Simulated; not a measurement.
# Sr2SbMnS6, a composed functional: a self-consistent calculation at fixed positions

Program: an electronic-structure code (development build), plane waves with its own PAW datasets. The cell is a known structure type with other elements put in, then strained and with its atoms displaced. It was generated, and needn't be a real material.

## Input

Lengths are in Å, energies in eV and positions fractional. Keys for the starting density, mixing and convergence are left out.

```yaml
crystal:
  lattice:
    - [0.026752, 6.175599, -0.022364]
    - [6.201721, 0.026752, 0.017369]
    - [3.101603, 3.117443, -4.471902]
  atoms:
    - { symbol: Sr, position: [0.264333, 0.754012, 0.473935] }
    - { symbol: Sr, position: [0.778831, 0.268856, 0.467271] }
    - { symbol: Sb, position: [0.003965, 0.007911, 0.005979] }
    - { symbol: Mn, position: [0.489585, 0.493137, 0.015143] }
    - { symbol: S, position: [0.767079, 0.761228, 0.470013] }
    - { symbol: S, position: [0.228154, 0.232066, 0.537399] }
    - { symbol: S, position: [0.259453, 0.260112, 0.962639] }
    - { symbol: S, position: [0.267399, 0.777357, 0.957389] }
    - { symbol: S, position: [0.783107, 0.77721, 0.951391] }
    - { symbol: S, position: [0.772949, 0.243638, 0.967391] }
kpoints:
  mp_grid: { grid: [4, 4, 4], shift: [0.5, 0.5, 0.0] }
magnetization:
  spin_polarized: false
scf:
  occupations: { method: fermi_dirac }
  lower_state_search: "off"
hamiltonian:
  pseudopotentials: { kind: paw }
  xc:
    exchange: { pbe: { weight: 1.0, kappa: 1.087, mu: 0.1235 } }
    correlation: pbe
basis:
  ecutwfc: 420
```

## Result

- Free energy: -22534.3746 eV per cell, -2253.4375 eV per atom (its zero depends on the PAW datasets)
- Energy extrapolated to zero smearing: -22534.2328 eV per cell
- Valence electrons: 86
- k-points at the start of the run: 32
- Spin: not polarised

Electrons near each atom are the smooth valence density's integral over a sphere (radii in Å: Sr 1.40, Sb 1.40, Mn 1.40, S 1.32). The spheres may overlap, only waves up to 11 Å⁻¹ are summed, and the values aren't ionic charges.

| Atom | Electrons |
|---|---|
| Sr 1 | 8.07 |
| Sr 2 | 8.07 |
| Sb 3 | 15.06 |
| Mn 4 | 14.98 |
| S 5 | 5.80 |
| S 6 | 5.79 |
| S 7 | 5.88 |
| S 8 | 5.74 |
| S 9 | 5.65 |
| S 10 | 5.86 |

Long-wave Fourier components of the smooth valence density, as its integral over the cell times exp(-iG·r), in electrons:

| h k l | d, Å | Re | Im |
|---|---|---|---|
| 0 1 0 | 5.109 | 0.68 | -1.20 |
| 1 0 1 | 5.098 | 0.30 | -0.29 |
| 0 1 1 | 5.082 | 1.33 | -0.19 |
| 1 0 0 | 5.064 | 1.68 | -1.31 |
| 0 0 1 | 4.469 | 18.6 | 0.32 |
| 1 1 1 | 4.395 | 18.7 | -0.49 |
| 1 -1 0 | 4.357 | 18.7 | 1.73 |
| 1 1 2 | 3.135 | 23.5 | -0.77 |
| 1 -1 1 | 3.134 | 23.6 | 0.84 |
| 1 1 0 | 3.132 | 23.5 | -1.35 |
| 1 -1 -1 | 3.106 | 23.3 | -0.49 |
| 0 2 1 | 3.101 | 23.5 | -1.67 |
| 2 0 1 | 3.088 | 23.4 | -1.13 |
| 0 1 -1 | 2.692 | -1.45 | -2.05 |

This state isn't known to be the ground state.
